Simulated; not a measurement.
# Sr2F12Pb2, PBE: a self-consistent calculation at fixed positions

Program: an electronic-structure code (development build), plane waves with its own PAW datasets. The cell is a slab in vacuum. It was generated, and needn't be a real material.

## Input

Lengths are in Å, energies in eV and positions fractional. Keys for the starting density, mixing and convergence are left out.

```yaml
crystal:
  lattice:
    - [5.295924, 0.0, 0.0]
    - [-0.032777, -9.149069, 0.0]
    - [0.0, 0.0, 13.708118]
  atoms:
    - { symbol: Sr, position: [0.98706, 0.006002, 0.24765] }
    - { symbol: Sr, position: [0.003369, 0.524588, 0.248727] }
    - { symbol: F, position: [0.2245, 0.245871, 0.320668] }
    - { symbol: F, position: [0.79555, 0.757107, 0.332597] }
    - { symbol: F, position: [0.79485, 0.278012, 0.188168] }
    - { symbol: F, position: [0.203386, 0.759691, 0.170629] }
    - { symbol: F, position: [0.784299, 0.736138, 0.175478] }
    - { symbol: F, position: [0.202171, 0.263243, 0.178597] }
    - { symbol: F, position: [0.209244, 0.760422, 0.316941] }
    - { symbol: F, position: [0.804944, 0.239917, 0.351424] }
    - { symbol: F, position: [0.998794, 0.524917, 0.043568] }
    - { symbol: F, position: [0.486919, 0.008598, 0.249836] }
    - { symbol: F, position: [0.501424, 0.986362, 0.059474] }
    - { symbol: F, position: [0.499357, 0.50254, 0.049081] }
    - { symbol: Pb, position: [0.529483, 0.272684, 0.05357] }
    - { symbol: Pb, position: [0.47497, 0.755855, 0.050552] }
kpoints:
  mp_grid: { grid: [4, 2, 1], shift: [0.0, 0.0, 0.0] }
magnetization:
  spin_polarized: false
scf:
  occupations: { method: fermi_dirac }
  lower_state_search: "off"
hamiltonian:
  pseudopotentials: { kind: paw }
  xc: pbe
basis:
  ecutwfc: 420
```

## Result

- Free energy: -40598.7525 eV per cell, -2537.4220 eV per atom (its zero depends on the PAW datasets)
- Energy extrapolated to zero smearing: -40598.4254 eV per cell
- Valence electrons: 132
- k-points at the start of the run: 6
- Spin: not polarised

Electrons near each atom are the smooth valence density's integral over a sphere (radii in Å: Sr 1.40, F 0.96, Pb 1.40). The spheres may overlap, only waves up to 11 Å⁻¹ are summed, and the values aren't ionic charges.

| Atom | Electrons |
|---|---|
| Sr 1 | 7.89 |
| Sr 2 | 7.91 |
| F 3 | 6.45 |
| F 4 | 6.49 |
| F 5 | 6.62 |
| F 6 | 6.64 |
| F 7 | 6.62 |
| F 8 | 6.57 |
| F 9 | 6.50 |
| F 10 | 6.46 |
| F 11 | 6.55 |
| F 12 | 6.55 |
| F 13 | 6.67 |
| F 14 | 6.69 |
| Pb 15 | 11.82 |
| Pb 16 | 11.88 |

Long-wave Fourier components of the smooth valence density, as the integral over the cell of the density times exp(-iG·r), in electrons:

| h k l | d, Å | Re | Im |
|---|---|---|---|
| 0 0 1 | 13.708 | 43.9 | -90.2 |
| 0 1 0 | 9.149 | -1.76 | 2.67 |
| 0 1 1 | 7.610 | -8.29 | -1.06 |
| 0 1 -1 | 7.610 | -10.6 | 8.19 |
| 0 0 2 | 6.854 | -18.5 | -25.6 |
| 0 1 2 | 5.486 | -10.7 | 6.75 |
| 0 1 -2 | 5.486 | -16.0 | -5.07 |
| 1 0 0 | 5.296 | -6.40 | 0.24 |
| 1 0 1 | 4.940 | -26.2 | -11.6 |
| 1 0 -1 | 4.940 | -24.9 | 8.58 |
| 1 -1 0 | 4.590 | -15.1 | -2.73 |
| 1 1 0 | 4.576 | -9.01 | -0.37 |
| 0 2 0 | 4.574 | -31.9 | 2.39 |
| 0 0 3 | 4.569 | 21.6 | -5.88 |

This state isn't known to be the ground state.
